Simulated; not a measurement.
# F6BeYCs2, r2SCAN: a self-consistent calculation at fixed positions

Program: an electronic-structure code (development build), plane waves with its own PAW datasets. The cell is a known structure type with other elements put in, at an estimated volume. It was generated, and needn't be a real material.

## Input

Lengths are in Å, energies in eV and positions fractional. Keys for the starting density, mixing and convergence are left out.

```yaml
crystal:
  lattice:
    - [0.0, 4.552308, 4.552308]
    - [4.552308, 0.0, 4.552308]
    - [4.552308, 4.552308, 0.0]
  atoms:
    - { symbol: F, position: [0.775, 0.225, 0.225] }
    - { symbol: F, position: [0.225, 0.775, 0.225] }
    - { symbol: F, position: [0.225, 0.775, 0.775] }
    - { symbol: F, position: [0.775, 0.225, 0.775] }
    - { symbol: F, position: [0.225, 0.225, 0.775] }
    - { symbol: F, position: [0.775, 0.775, 0.225] }
    - { symbol: Be, position: [0.5, 0.5, 0.5] }
    - { symbol: "Y", position: [0.0, 0.0, 0.0] }
    - { symbol: Cs, position: [0.25, 0.25, 0.25] }
    - { symbol: Cs, position: [0.75, 0.75, 0.75] }
kpoints:
  mp_grid: { grid: [4, 4, 4], shift: [0.0, 0.0, 0.0] }
magnetization:
  spin_polarized: false
scf:
  occupations: { method: fermi_dirac }
  lower_state_search: "off"
hamiltonian:
  pseudopotentials: { kind: paw }
  xc: r2scan
basis:
  ecutwfc: 500
```

## Result

- Free energy: -20194.9355 eV per cell, -2019.4935 eV per atom (its zero depends on the PAW datasets)
- Energy extrapolated to zero smearing: -20194.8724 eV per cell
- Valence electrons: 73
- k-points at the start of the run: 8
- Spin: not polarised

Electrons near each atom are the smooth valence density's integral over a sphere (radii in Å: F 0.96, Be 1.31, Y 1.40, Cs 1.40). The spheres may overlap, only waves up to 11 Å⁻¹ are summed, and the values aren't ionic charges.

| Atom | Electrons |
|---|---|
| F 1 | 6.75 |
| F 2 | 6.75 |
| F 3 | 6.75 |
| F 4 | 6.75 |
| F 5 | 6.75 |
| F 6 | 6.75 |
| Be 7 | 0.89 |
| Y 8 | 9.61 |
| Cs 9 | 6.69 |
| Cs 10 | 6.69 |

Long-wave Fourier components of the smooth valence density, as its integral over the cell times exp(-iG·r), in electrons:

| h k l | d, Å | Re | Im |
|---|---|---|---|
| 0 0 1 | 5.257 | 13.2 | 0.00 |
| 0 1 0 | 5.257 | 13.2 | 0.00 |
| 1 0 0 | 5.257 | 13.2 | 0.00 |
| 1 1 1 | 5.257 | 13.2 | 0.00 |
| 0 1 1 | 4.552 | 11.2 | 0.00 |
| 1 0 1 | 4.552 | 11.2 | 0.00 |
| 1 1 0 | 4.552 | 11.2 | 0.00 |
| 1 2 1 | 3.219 | 2.56 | 0.00 |
| 2 1 1 | 3.219 | 2.56 | 0.00 |
| 0 1 -1 | 3.219 | 2.56 | 0.00 |
| 1 0 -1 | 3.219 | 2.56 | 0.00 |
| 1 1 2 | 3.219 | 2.56 | 0.00 |
| 1 -1 0 | 3.219 | 2.56 | 0.00 |
| 1 1 -1 | 2.745 | 3.10 | 0.00 |

This state isn't known to be the ground state.
